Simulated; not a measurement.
# As8Sc6, LDA: a self-consistent calculation at fixed positions

Program: an electronic-structure code (development build), plane waves with its own PAW datasets. The cell is a slab in vacuum. It was generated, and needn't be a real material.

## Input

Lengths are in Å, energies in eV and positions fractional. Keys for the starting density, mixing and convergence are left out.

```yaml
crystal:
  lattice:
    - [7.042948, 0.0, 0.0]
    - [-2.464313, 6.736021, 0.0]
    - [0.0, 0.0, 17.753484]
  atoms:
    - { symbol: As, position: [0.732058, 0.667509, 0.30692] }
    - { symbol: As, position: [0.216105, 0.677467, 0.196309] }
    - { symbol: As, position: [0.862484, 0.180913, 0.097087] }
    - { symbol: As, position: [0.482383, 0.099848, 0.252508] }
    - { symbol: As, position: [0.442083, 0.928849, 0.038728] }
    - { symbol: As, position: [0.455467, 0.433424, 0.146228] }
    - { symbol: As, position: [0.967753, 0.089469, 0.252619] }
    - { symbol: As, position: [0.871859, 0.686186, 0.093685] }
    - { symbol: Sc, position: [0.605856, 0.356921, 0.012876] }
    - { symbol: Sc, position: [0.167529, 0.534459, 0.052372] }
    - { symbol: Sc, position: [0.631828, 0.848676, 0.173061] }
    - { symbol: Sc, position: [0.343151, 0.395753, 0.292051] }
    - { symbol: Sc, position: [0.181532, 0.035897, 0.131092] }
    - { symbol: Sc, position: [0.826282, 0.416958, 0.211944] }
kpoints:
  mp_grid: { grid: [3, 3, 1], shift: [0.5, 0.0, 0.0] }
magnetization:
  spin_polarized: false
scf:
  occupations: { method: fermi_dirac, width: 0.0691 }
  lower_state_search: "off"
hamiltonian:
  pseudopotentials: { kind: paw }
  xc: lda
basis:
  ecutwfc: 420
```

## Result

- Free energy: -50728.6844 eV per cell, -3623.4775 eV per atom (its zero depends on the PAW datasets)
- Energy extrapolated to zero smearing: -50728.5981 eV per cell
- Valence electrons: 186
- k-points at the start of the run: 5
- Spin: not polarised

Electrons near each atom are the smooth valence density's integral over a sphere (radii in Å: As 1.40, Sc 1.40). The spheres may overlap, only waves up to 11 Å⁻¹ are summed, and the values aren't ionic charges.

| Atom | Electrons |
|---|---|
| As 1 | 13.88 |
| As 2 | 14.03 |
| As 3 | 14.06 |
| As 4 | 13.95 |
| As 5 | 13.95 |
| As 6 | 14.12 |
| As 7 | 13.92 |
| As 8 | 14.09 |
| Sc 9 | 9.38 |
| Sc 10 | 9.47 |
| Sc 11 | 9.61 |
| Sc 12 | 9.45 |
| Sc 13 | 9.54 |
| Sc 14 | 9.60 |

Long-wave Fourier components of the smooth valence density, as its integral over the cell times exp(-iG·r), in electrons:

| h k l | d, Å | Re | Im |
|---|---|---|---|
| 0 0 1 | 17.753 | 79.9 | -132 |
| 0 0 2 | 8.877 | -37.4 | -71.6 |
| 0 1 0 | 6.736 | -5.63 | -0.58 |
| 1 0 0 | 6.614 | -12.4 | 9.80 |
| 0 1 1 | 6.298 | -1.34 | 3.04 |
| 0 1 -1 | 6.298 | -0.35 | -3.12 |
| 1 0 1 | 6.198 | 2.47 | 4.55 |
| 1 0 -1 | 6.198 | -11.5 | -4.89 |
| 0 0 3 | 5.918 | -8.72 | -1.14 |
| 1 -1 0 | 5.825 | 0.82 | -5.36 |
| 1 -1 1 | 5.535 | -19.3 | -13.1 |
| 1 -1 -1 | 5.535 | -17.7 | 7.88 |
| 0 1 2 | 5.366 | 0.84 | 2.58 |
| 0 1 -2 | 5.366 | -3.67 | 3.98 |

This state isn't known to be the ground state.
